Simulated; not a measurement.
# Cl2H2Ca2, r2SCAN: a self-consistent calculation at fixed positions

Program: an electronic-structure code (development build), plane waves with its own PAW datasets. The cell matches entry 1534948 of the Crystallography Open Database, at 1.012 times its volume per atom.

## Input

Lengths are in Å, energies in eV and positions fractional. Keys for the starting density, mixing and convergence are left out.

```yaml
crystal:
  lattice:
    - [3.85968, 0.0, 0.0]
    - [0.0, 3.85968, 0.0]
    - [0.0, 0.0, 6.864888]
  atoms:
    - { symbol: Cl, position: [0.25, 0.25, 0.6495] }
    - { symbol: Cl, position: [0.75, 0.75, 0.3505] }
    - { symbol: H, position: [0.75, 0.25, 0.0] }
    - { symbol: H, position: [0.25, 0.75, 0.0] }
    - { symbol: Ca, position: [0.25, 0.25, 0.1949] }
    - { symbol: Ca, position: [0.75, 0.75, 0.8051] }
kpoints:
  mp_grid: { grid: [5, 5, 3], shift: [0.5, 0.5, 0.5] }
magnetization:
  spin_polarized: false
scf:
  occupations: { method: gaussian, width: 0.0143 }
  lower_state_search: "off"
hamiltonian:
  pseudopotentials: { kind: paw }
  xc: r2scan
basis:
  ecutwfc: 500
```

## Result

- Free energy: -5852.7472 eV per cell, -975.4579 eV per atom (its zero depends on the PAW datasets)
- Energy extrapolated to zero smearing: -5852.7472 eV per cell
- Valence electrons: 36
- k-points at the start of the run: 12
- Spin: not polarised

Electrons near each atom are the smooth valence density's integral over a sphere (radii in Å: Cl 1.28, H 0.66, Ca 1.40). The spheres may overlap, only waves up to 11 Å⁻¹ are summed, and the values aren't ionic charges.

| Atom | Electrons |
|---|---|
| Cl 1 | 6.27 |
| Cl 2 | 6.27 |
| H 3 | 0.68 |
| H 4 | 0.68 |
| Ca 5 | 8.36 |
| Ca 6 | 8.36 |

Long-wave Fourier components of the smooth valence density, as its integral over the cell times exp(-iG·r), in electrons:

| h k l | d, Å | Re | Im |
|---|---|---|---|
| 0 0 1 | 6.865 | 0.57 | 0.00 |
| 0 0 2 | 3.432 | -10.2 | 0.00 |
| 0 1 1 | 3.364 | -4.83 | 0.00 |
| 0 1 -1 | 3.364 | 4.83 | 0.00 |
| 1 0 1 | 3.364 | -4.83 | 0.00 |
| 1 0 -1 | 3.364 | 4.83 | 0.00 |
| 1 1 0 | 2.729 | -14.9 | 0.00 |
| 1 -1 0 | 2.729 | 14.9 | 0.00 |
| 0 1 2 | 2.565 | -11.4 | 0.00 |
| 0 1 -2 | 2.565 | 11.4 | 0.00 |
| 1 0 2 | 2.565 | -11.4 | 0.00 |
| 1 0 -2 | 2.565 | 11.4 | 0.00 |
| 1 1 1 | 2.536 | 1.29 | 0.00 |
| 1 1 -1 | 2.536 | 1.29 | 0.00 |

This state isn't known to be the ground state.
